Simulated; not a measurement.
# Mn, HSE06: a self-consistent calculation at fixed positions

Program: an electronic-structure code (development build), plane waves with its own PAW datasets. The system is an isolated atom, molecule or cluster in a periodic box.

## Input

Lengths are in Å, energies in eV and positions fractional. Keys for the starting density, mixing and convergence are left out.

```yaml
crystal:
  lattice:
    - [8.243035, 0.0, 0.0]
    - [0.0, 8.728057, 0.0]
    - [0.0, 0.0, 8.745942]
  atoms:
    - { symbol: Mn, position: [0.5, 0.5, 0.5], spin: 5.0 }
kpoints:
  mp_grid: { grid: [1, 1, 1], shift: [0, 0, 0] }
magnetization:
  spin_polarized: true
scf:
  occupations: { method: fermi_dirac }
hamiltonian:
  pseudopotentials: { kind: paw }
  xc: hse06
basis:
  ecutwfc: 420
```

## Result

- Free energy: -3895.5594 eV per cell, -3895.5594 eV per atom (its zero depends on the PAW datasets)
- Energy extrapolated to zero smearing: -3895.5594 eV per cell
- Valence electrons: 15
- k-points at the start of the run: 1
- Spin: collinear
- Total spin moment of the cell: about 5.0 μB

Electrons near each atom are the smooth valence density's integral over a sphere (radii in Å: Mn 1.40). The spheres may overlap, only waves up to 11 Å⁻¹ are summed, and the values aren't ionic charges. The spin moments are the program's own, from other spheres that don't overlap.

| Atom | Electrons | Spin moment, μB |
|---|---|---|
| Mn 1 | 13.52 | 5.01 |

Long-wave Fourier components of the smooth valence density, as its integral over the cell times exp(-iG·r), in electrons:

| h k l | d, Å | Re | Im |
|---|---|---|---|
| 0 0 1 | 8.746 | -14.1 | 0.00 |
| 0 1 0 | 8.728 | -14.1 | 0.00 |
| 1 0 0 | 8.243 | -14.0 | 0.00 |
| 0 1 1 | 6.178 | 13.3 | 0.00 |
| 0 1 -1 | 6.178 | 13.3 | 0.00 |
| 1 0 1 | 5.999 | 13.3 | 0.00 |
| 1 0 -1 | 5.999 | 13.3 | 0.00 |
| 1 1 0 | 5.993 | 13.3 | 0.00 |
| 1 -1 0 | 5.993 | 13.3 | 0.00 |
| 1 1 1 | 4.944 | -12.6 | 0.00 |
| 1 1 -1 | 4.944 | -12.6 | 0.00 |
| 1 -1 1 | 4.944 | -12.6 | 0.00 |
| 1 -1 -1 | 4.944 | -12.6 | 0.00 |
| 0 0 2 | 4.373 | 12.2 | 0.00 |

This state isn't known to be the ground state.
